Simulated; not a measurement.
# Zn2MnAl2, r2SCAN: a self-consistent calculation at fixed positions

Program: an electronic-structure code (development build), plane waves with its own PAW datasets. The cell is a known structure type with other elements put in, then strained and with its atoms displaced. It was generated, and needn't be a real material.

## Input

Lengths are in Å, energies in eV and positions fractional. Keys for the starting density, mixing and convergence are left out.

```yaml
crystal:
  lattice:
    - [0.007285, 3.909387, -0.005083]
    - [3.88044, 0.007285, 0.008603]
    - [1.932671, 1.964949, -5.044449]
  atoms:
    - { symbol: Zn, position: [0.365136, 0.38255, 0.231369] }
    - { symbol: Zn, position: [0.607477, 0.622727, 0.771463] }
    - { symbol: Mn, position: [0.000156, 0.001634, 0.983418] }
    - { symbol: Al, position: [0.780918, 0.256496, 0.486798] }
    - { symbol: Al, position: [0.251203, 0.725702, 0.51026] }
kpoints:
  mp_grid: { grid: [5, 5, 4], shift: [0.0, 0.5, 0.5] }
magnetization:
  spin_polarized: false
scf:
  occupations: { method: fermi_dirac }
  lower_state_search: "off"
hamiltonian:
  pseudopotentials: { kind: paw }
  xc: r2scan
basis:
  ecutwfc: 500
```

## Result

- Free energy: -11631.8941 eV per cell, -2326.3788 eV per atom (its zero depends on the PAW datasets)
- Energy extrapolated to zero smearing: -11631.7881 eV per cell
- Valence electrons: 45
- k-points at the start of the run: 50
- Spin: not polarised

Electrons near each atom are the smooth valence density's integral over a sphere (radii in Å: Zn 1.40, Mn 1.40, Al 1.40). The spheres may overlap, only waves up to 11 Å⁻¹ are summed, and the values aren't ionic charges.

| Atom | Electrons |
|---|---|
| Zn 1 | 11.80 |
| Zn 2 | 11.77 |
| Mn 3 | 13.95 |
| Al 4 | 2.48 |
| Al 5 | 2.44 |

Long-wave Fourier components of the smooth valence density, as its integral over the cell times exp(-iG·r), in electrons:

| h k l | d, Å | Re | Im |
|---|---|---|---|
| 0 0 1 | 5.046 | 12.1 | 1.31 |
| 1 0 1 | 3.649 | -2.97 | 0.08 |
| 1 0 0 | 3.642 | -1.68 | -1.20 |
| 0 1 0 | 3.627 | -2.21 | 0.10 |
| 0 1 1 | 3.616 | -2.79 | 1.46 |
| 1 1 1 | 2.759 | 25.2 | 1.93 |
| 1 -1 0 | 2.749 | 25.1 | 1.87 |
| 1 0 2 | 2.553 | 17.2 | 2.51 |
| 0 1 -1 | 2.547 | 18.3 | -1.14 |
| 1 0 -1 | 2.547 | 18.2 | -0.08 |
| 0 1 2 | 2.536 | 17.2 | 1.54 |
| 0 0 2 | 2.523 | -5.37 | 2.20 |
| 1 1 0 | 2.422 | 9.74 | -0.07 |
| 1 1 2 | 2.420 | 11.6 | 1.88 |

This state isn't known to be the ground state.
